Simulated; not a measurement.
# Pr2Ag8Ge2K2, LDA: a self-consistent calculation at fixed positions

Program: an electronic-structure code (development build), plane waves with its own PAW datasets. The cell is a known structure type with other elements put in, at an estimated volume. It was generated, and needn't be a real material.

## Input

Lengths are in Å, energies in eV and positions fractional. Keys for the starting density, mixing and convergence are left out.

```yaml
crystal:
  lattice:
    - [6.504956, 0.0, 0.0]
    - [0.0, 6.715629, 0.0]
    - [-2.690842, 0.0, 8.172215]
  atoms:
    - { symbol: Pr, position: [0.26828, 0.29671, 0.44717] }
    - { symbol: Pr, position: [0.73172, 0.79671, 0.55283] }
    - { symbol: Ag, position: [0.4918, 0.0366, 0.7121] }
    - { symbol: Ag, position: [0.5082, 0.5366, 0.2879] }
    - { symbol: Ag, position: [0.5356, 0.5204, 0.7271] }
    - { symbol: Ag, position: [0.4644, 0.0204, 0.2729] }
    - { symbol: Ge, position: [0.2825, 0.7623, 0.6787] }
    - { symbol: Ge, position: [0.7175, 0.2623, 0.3213] }
    - { symbol: Ag, position: [0.9173, 0.26, 0.154] }
    - { symbol: Ag, position: [0.0827, 0.76, 0.846] }
    - { symbol: Ag, position: [0.07, 0.7017, 0.4205] }
    - { symbol: Ag, position: [0.93, 0.2017, 0.5795] }
    - { symbol: K, position: [0.7537, 0.7864, 0.0623] }
    - { symbol: K, position: [0.2463, 0.2864, 0.9377] }
kpoints:
  mp_grid: { grid: [3, 3, 3], shift: [0.5, 0.0, 0.5] }
magnetization:
  spin_polarized: false
scf:
  occupations: { method: cold, width: 0.1655 }
  lower_state_search: "off"
hamiltonian:
  pseudopotentials: { kind: paw }
  xc: lda
basis:
  ecutwfc: 420
```

## Result

- Free energy: -84584.4320 eV per cell, -6041.7451 eV per atom (its zero depends on the PAW datasets)
- Energy extrapolated to zero smearing: -84584.3381 eV per cell
- Valence electrons: 224
- k-points at the start of the run: 10
- Spin: not polarised

Electrons near each atom are the smooth valence density's integral over a sphere (radii in Å: Pr 1.40, Ag 1.40, Ge 1.40, K 1.40). The spheres may overlap, only waves up to 11 Å⁻¹ are summed, and the values aren't ionic charges.

| Atom | Electrons |
|---|---|
| Pr 1 | 10.53 |
| Pr 2 | 10.53 |
| Ag 3 | 18.25 |
| Ag 4 | 18.25 |
| Ag 5 | 18.22 |
| Ag 6 | 18.22 |
| Ge 7 | 13.80 |
| Ge 8 | 13.80 |
| Ag 9 | 18.20 |
| Ag 10 | 18.20 |
| Ag 11 | 18.22 |
| Ag 12 | 18.22 |
| K 13 | 7.87 |
| K 14 | 7.87 |

Long-wave Fourier components of the smooth valence density, as its integral over the cell times exp(-iG·r), in electrons:

| h k l | d, Å | Re | Im |
|---|---|---|---|
| 0 0 1 | 8.172 | -42.6 | 0.00 |
| 1 0 0 | 6.179 | -13.9 | 0.00 |
| 1 0 -1 | 5.895 | -15.1 | 0.00 |
| 0 1 1 | 5.189 | -31.3 | 7.49 |
| 0 1 -1 | 5.189 | 31.3 | -7.49 |
| 1 1 0 | 4.547 | 20.5 | 0.75 |
| 1 -1 0 | 4.547 | -20.5 | 0.75 |
| 1 1 -1 | 4.430 | -1.07 | -9.01 |
| 1 -1 -1 | 4.430 | 1.07 | -9.01 |
| 1 0 1 | 4.321 | 27.3 | 0.00 |
| 0 0 2 | 4.086 | -42.8 | 0.00 |
| 1 0 -2 | 4.038 | 34.5 | 0.00 |
| 1 1 1 | 3.634 | -15.7 | 1.70 |
| 1 -1 1 | 3.634 | 15.7 | 1.70 |

This state isn't known to be the ground state.
